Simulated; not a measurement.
# O8Al4Ca2Rh2Hg4, PBE: a self-consistent calculation at fixed positions

Program: an electronic-structure code (development build), plane waves with its own PAW datasets. The cell is a stack of two films. It was generated, and needn't be a real material.

## Input

Lengths are in Å, energies in eV and positions fractional. Keys for the starting density, mixing and convergence are left out.

```yaml
crystal:
  lattice:
    - [6.259061, -0.058683, -0.000718]
    - [-1.42311, 5.311262, 0.064577]
    - [-0.000998, 0.105243, 8.525727]
  atoms:
    - { symbol: O, position: [0.3847, 0.750259, 0.103166] }
    - { symbol: O, position: [0.251073, 0.448527, 0.377675] }
    - { symbol: O, position: [0.397438, 0.280386, 0.133009] }
    - { symbol: O, position: [0.283964, 0.941445, 0.371316] }
    - { symbol: Al, position: [0.196548, 0.432561, 0.109734] }
    - { symbol: Al, position: [0.435126, 0.758017, 0.401224] }
    - { symbol: Ca, position: [0.691276, 0.856918, 0.152342] }
    - { symbol: Ca, position: [0.863905, 0.337489, 0.351587] }
    - { symbol: O, position: [0.02812, 0.648744, 0.109696] }
    - { symbol: O, position: [0.615647, 0.554169, 0.38391] }
    - { symbol: O, position: [0.999378, 0.154709, 0.107956] }
    - { symbol: O, position: [0.61584, 0.031364, 0.376383] }
    - { symbol: Al, position: [0.163078, 0.942181, 0.131639] }
    - { symbol: Al, position: [0.444396, 0.224461, 0.38176] }
    - { symbol: Rh, position: [0.124388, 0.312522, 0.617271] }
    - { symbol: Rh, position: [0.367128, 0.073645, 0.841993] }
    - { symbol: Hg, position: [0.137552, 0.825366, 0.621849] }
    - { symbol: Hg, position: [0.377231, 0.627986, 0.808069] }
    - { symbol: Hg, position: [0.667815, 0.339206, 0.609904] }
    - { symbol: Hg, position: [0.914091, 0.085097, 0.827939] }
kpoints:
  mp_grid: { grid: [3, 4, 2], shift: [0.5, 0.0, 0.5] }
magnetization:
  spin_polarized: false
scf:
  occupations: { method: fermi_dirac }
  lower_state_search: "off"
hamiltonian:
  pseudopotentials: { kind: paw }
  xc: pbe
basis:
  ecutwfc: 420
```

## Result

- Free energy: -78385.6241 eV per cell, -3919.2812 eV per atom (its zero depends on the PAW datasets)
- Energy extrapolated to zero smearing: -78385.5758 eV per cell
- Valence electrons: 194
- k-points at the start of the run: 12
- Spin: not polarised

Electrons near each atom are the smooth valence density's integral over a sphere (radii in Å: O 0.95, Al 1.40, Ca 1.40, Rh 1.40, Hg 1.40). The spheres may overlap, only waves up to 11 Å⁻¹ are summed, and the values aren't ionic charges.

| Atom | Electrons |
|---|---|
| O 1 | 5.86 |
| O 2 | 5.81 |
| O 3 | 5.78 |
| O 4 | 6.06 |
| Al 5 | 4.82 |
| Al 6 | 5.64 |
| Ca 7 | 9.11 |
| Ca 8 | 9.14 |
| O 9 | 5.89 |
| O 10 | 5.85 |
| O 11 | 5.92 |
| O 12 | 6.07 |
| Al 13 | 4.23 |
| Al 14 | 5.08 |
| Rh 15 | 16.46 |
| Rh 16 | 16.23 |
| Hg 17 | 18.83 |
| Hg 18 | 18.78 |
| Hg 19 | 18.78 |
| Hg 20 | 18.76 |

Long-wave Fourier components of the smooth valence density, as its integral over the cell times exp(-iG·r), in electrons:

| h k l | d, Å | Re | Im |
|---|---|---|---|
| 0 0 1 | 8.524 | -15.0 | 30.6 |
| 1 0 0 | 6.030 | -0.88 | -25.7 |
| 0 1 0 | 5.296 | 9.02 | -15.3 |
| 1 0 1 | 4.938 | 14.2 | 2.46 |
| 1 0 -1 | 4.909 | -22.6 | -11.4 |
| 1 -1 0 | 4.644 | -9.76 | 10.6 |
| 0 1 1 | 4.549 | 27.0 | 21.3 |
| 0 1 -1 | 4.450 | 9.89 | 5.65 |
| 0 0 2 | 4.262 | -21.3 | -8.27 |
| 1 -1 -1 | 4.107 | 12.5 | 18.4 |
| 1 -1 1 | 4.050 | 15.0 | 20.9 |
| 1 1 0 | 3.537 | 29.5 | -10.5 |
| 1 0 2 | 3.491 | 2.21 | -17.2 |
| 1 0 -2 | 3.470 | 6.30 | 25.6 |

This state isn't known to be the ground state.
